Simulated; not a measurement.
# O4Zr2, a composed functional: a self-consistent calculation at fixed positions

Program: an electronic-structure code (development build), plane waves with its own PAW datasets. The cell is strained, with displaced atoms. It was generated, and needn't be a real material.

## Input

Lengths are in Å, energies in eV and positions fractional. Keys for the starting density, mixing and convergence are left out.

```yaml
crystal:
  lattice:
    - [3.67373204, -0.02096407, -0.11526628]
    - [-0.02096407, 3.56898172, -0.04567418]
    - [-0.1663003, -0.06589638, 5.2610932]
  atoms:
    - { symbol: O, position: [0.99794052, 0.49793181, 0.04879222] }
    - { symbol: O, position: [0.00404885, 0.49845036, 0.54550941] }
    - { symbol: O, position: [0.4988946, 0.00781045, 0.45412901] }
    - { symbol: O, position: [0.50120091, 0.00579805, 0.95129581] }
    - { symbol: Zr, position: [0.00133291, 0.0014188, 0.00013565] }
    - { symbol: Zr, position: [0.50111737, 0.49558052, 0.50208915] }
kpoints:
  mp_grid: { grid: [5, 5, 4], shift: [0.0, 0.0, 0.5] }
magnetization:
  spin_polarized: false
scf:
  occupations: { method: gaussian, width: 0.0234 }
  lower_state_search: "off"
hamiltonian:
  pseudopotentials: { kind: paw }
  xc: { exchange: { b88: 0.86, pbe: 0.14 }, correlation: vwn5 }
basis:
  ecutwfc: 420
```

## Result

- Free energy: -10789.7021 eV per cell, -1798.2837 eV per atom (its zero depends on the PAW datasets)
- Energy extrapolated to zero smearing: -10789.7021 eV per cell
- Valence electrons: 48
- k-points at the start of the run: 50
- Spin: not polarised

Electrons near each atom are the smooth valence density's integral over a sphere (radii in Å: O 0.95, Zr 1.40). The spheres may overlap, only waves up to 11 Å⁻¹ are summed, and the values aren't ionic charges.

| Atom | Electrons |
|---|---|
| O 1 | 6.07 |
| O 2 | 6.00 |
| O 3 | 6.08 |
| O 4 | 5.99 |
| Zr 5 | 11.76 |
| Zr 6 | 11.81 |

Long-wave Fourier components of the smooth valence density, as its integral over the cell times exp(-iG·r), in electrons:

| h k l | d, Å | Re | Im |
|---|---|---|---|
| 0 0 1 | 5.252 | -0.07 | 0.11 |
| 1 0 0 | 3.668 | 0.00 | -0.09 |
| 0 1 0 | 3.568 | -0.01 | -0.80 |
| 1 0 -1 | 3.100 | 12.2 | 0.40 |
| 0 1 -1 | 2.987 | 11.8 | 0.07 |
| 1 0 1 | 2.922 | 11.6 | -0.11 |
| 0 1 1 | 2.916 | 11.5 | 0.24 |
| 0 0 2 | 2.626 | 24.5 | -0.14 |
| 1 -1 0 | 2.574 | -6.80 | -0.38 |
| 1 1 0 | 2.541 | -6.78 | 0.33 |
| 1 1 -1 | 2.345 | 0.09 | -0.39 |
| 1 -1 -1 | 2.335 | 0.10 | 0.05 |
| 1 -1 1 | 2.288 | -0.03 | 0.21 |
| 1 1 1 | 2.234 | -0.01 | -0.21 |

This state isn't known to be the ground state.
